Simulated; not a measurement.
# CaMgC2O6, PBE: a self-consistent calculation at fixed positions

Program: an electronic-structure code (development build), plane waves with its own PAW datasets. The cell is strained, with displaced atoms. It was generated, and needn't be a real material.

## Input

Lengths are in Å, energies in eV and positions fractional. Keys for the starting density, mixing and convergence are left out.

```yaml
crystal:
  lattice:
    - [5.064458, 0.052676, -0.00881]
    - [-2.48661, 4.053467, -0.067691]
    - [-2.526799, 1.241216, 5.150847]
  atoms:
    - { symbol: Ca, position: [0.023742, 0.994726, 0.02369] }
    - { symbol: Mg, position: [0.499401, 0.515448, 0.481518] }
    - { symbol: C, position: [0.226065, 0.745274, 0.721307] }
    - { symbol: C, position: [0.739838, 0.228953, 0.246693] }
    - { symbol: O, position: [0.482145, 0.712024, 0.725584] }
    - { symbol: O, position: [0.258792, 0.048321, 0.718964] }
    - { symbol: O, position: [0.974785, 0.52903, 0.744386] }
    - { symbol: O, position: [0.546352, 0.267267, 0.293385] }
    - { symbol: O, position: [0.674851, 0.946352, 0.262338] }
    - { symbol: O, position: [0.060122, 0.460928, 0.30399] }
kpoints:
  mp_grid: { grid: [4, 5, 4], shift: [0.5, 0.5, 0.5] }
magnetization:
  spin_polarized: false
scf:
  occupations: { method: methfessel_paxton, width: 0.1447 }
  lower_state_search: "off"
hamiltonian:
  pseudopotentials: { kind: paw }
  xc: pbe
basis:
  ecutwfc: 420
```

## Result

- Free energy: -7651.2873 eV per cell, -765.1287 eV per atom (its zero depends on the PAW datasets)
- Energy extrapolated to zero smearing: -7651.2873 eV per cell
- Valence electrons: 64
- k-points at the start of the run: 40
- Spin: not polarised

Electrons near each atom are the smooth valence density's integral over a sphere (radii in Å: Ca 1.40, Mg 1.40, C 1.06, O 0.95). The spheres may overlap, only waves up to 11 Å⁻¹ are summed, and the values aren't ionic charges.

| Atom | Electrons |
|---|---|
| Ca 1 | 8.41 |
| Mg 2 | 9.84 |
| C 3 | 5.90 |
| C 4 | 6.31 |
| O 5 | 5.87 |
| O 6 | 5.89 |
| O 7 | 6.14 |
| O 8 | 6.09 |
| O 9 | 6.19 |
| O 10 | 5.87 |

Long-wave Fourier components of the smooth valence density, as the integral over the cell of the density times exp(-iG·r), in electrons:

| h k l | d, Å | Re | Im |
|---|---|---|---|
| 0 0 1 | 5.168 | -7.16 | -1.76 |
| 1 0 0 | 4.160 | -3.74 | -1.88 |
| 1 -1 -1 | 4.092 | -4.22 | -2.55 |
| 0 1 0 | 3.978 | -2.81 | 0.72 |
| 1 0 -1 | 3.825 | 1.08 | -2.21 |
| 1 -1 0 | 3.759 | 0.72 | 0.90 |
| 0 1 1 | 3.557 | 1.75 | -1.20 |
| 1 0 1 | 2.862 | 23.8 | 2.79 |
| 0 1 -1 | 2.860 | 23.9 | 1.32 |
| 1 -1 -2 | 2.845 | 22.9 | 0.74 |
| 0 0 2 | 2.584 | -14.4 | 1.65 |
| 1 0 -2 | 2.550 | 2.83 | 1.23 |
| 2 -1 -1 | 2.532 | 4.87 | 1.96 |
| 1 -1 1 | 2.526 | 3.41 | -0.79 |

This state isn't known to be the ground state.
